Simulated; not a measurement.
# Ga2Ni4Hf2, a composed functional +U: a self-consistent calculation at fixed positions

Program: an electronic-structure code (development build), plane waves with its own PAW datasets. The cell is a slab in vacuum. It was generated, and needn't be a real material.

## Input

Lengths are in Å, energies in eV and positions fractional. Keys for the starting density, mixing and convergence are left out.

```yaml
crystal:
  lattice:
    - [4.281508, 0.0, 0.0]
    - [2.12962, -3.733008, 0.0]
    - [0.0, 0.0, 23.0989243]
  atoms:
    - { symbol: Ga, position: [0.29003, 0.297719, 0.48601153] }
    - { symbol: Ga, position: [0.633676, 0.628179, 0.6320175] }
    - { symbol: Ni, position: [0.293077, 0.276745, 0.3679825], spin: 2.0 }
    - { symbol: Ni, position: [0.613169, 0.620543, 0.51956981], spin: 2.0 }
    - { symbol: Ni, position: [0.894972, 0.001829, 0.44593881], spin: 2.0 }
    - { symbol: Ni, position: [0.294495, 0.29575, 0.59258237], spin: 2.0 }
    - { symbol: Hf, position: [0.621489, 0.626143, 0.4082684] }
    - { symbol: Hf, position: [0.967743, 0.968444, 0.55542829] }
kpoints:
  mp_grid: { grid: [5, 5, 1], shift: [0.0, 0.5, 0.0] }
magnetization:
  spin_polarized: true
scf:
  occupations: { method: fermi_dirac }
hamiltonian:
  pseudopotentials: { kind: paw }
  xc: { exchange: r2scan, correlation: pbesol }
  hubbard:
    projectors: atomic
    sites: [{ species: Ni, l: d, u: 5.72, j: 0.51 }]
efield:
  axis: 3
  dipole_correction: true
basis:
  ecutwfc: 500
```

## Result

- Free energy: -62471.8720 eV per cell, -7808.9840 eV per atom (its zero depends on the PAW datasets)
- Energy extrapolated to zero smearing: -62471.7913 eV per cell
- Valence electrons: 150
- k-points at the start of the run: 13
- Spin: collinear
- Total spin moment of the cell: about 0.8 μB

Electrons near each atom are the smooth valence density's integral over a sphere (radii in Å: Ga 1.40, Ni 1.38, Hf 1.40). The spheres may overlap, only waves up to 11 Å⁻¹ are summed, and the values aren't ionic charges. The spin moments are the program's own, from other spheres that don't overlap.

| Atom | Electrons | Spin moment, μB |
|---|---|---|
| Ga 1 | 12.36 | -0.01 |
| Ga 2 | 11.88 | 0.00 |
| Ni 3 | 17.37 | 0.99 |
| Ni 4 | 18.07 | -0.04 |
| Ni 5 | 17.99 | -0.01 |
| Ni 6 | 17.89 | 0.01 |
| Hf 7 | 24.00 | -0.06 |
| Hf 8 | 24.10 | -0.01 |

Long-wave Fourier components of the smooth valence density, as its integral over the cell times exp(-iG·r), in electrons:

| h k l | d, Å | Re | Im |
|---|---|---|---|
| 0 0 1 | 23.099 | -129 | -4.00 |
| 0 0 2 | 11.550 | 77.0 | 4.62 |
| 0 0 3 | 7.700 | -18.9 | -0.68 |
| 0 0 4 | 5.775 | -21.3 | -6.07 |
| 0 0 5 | 4.620 | 33.3 | 12.1 |
| 0 0 6 | 3.850 | -23.3 | -14.5 |
| 0 1 0 | 3.733 | -6.98 | -3.59 |
| 1 0 0 | 3.719 | -11.6 | 5.40 |
| 1 1 0 | 3.709 | -3.55 | -8.01 |
| 0 1 1 | 3.685 | -1.08 | 3.55 |
| 0 1 -1 | 3.685 | 7.02 | -0.92 |
| 1 0 1 | 3.672 | 5.99 | -2.24 |
| 1 0 -1 | 3.672 | 8.02 | -11.7 |
| 1 1 1 | 3.662 | -1.58 | 11.1 |

This state isn't known to be the ground state.
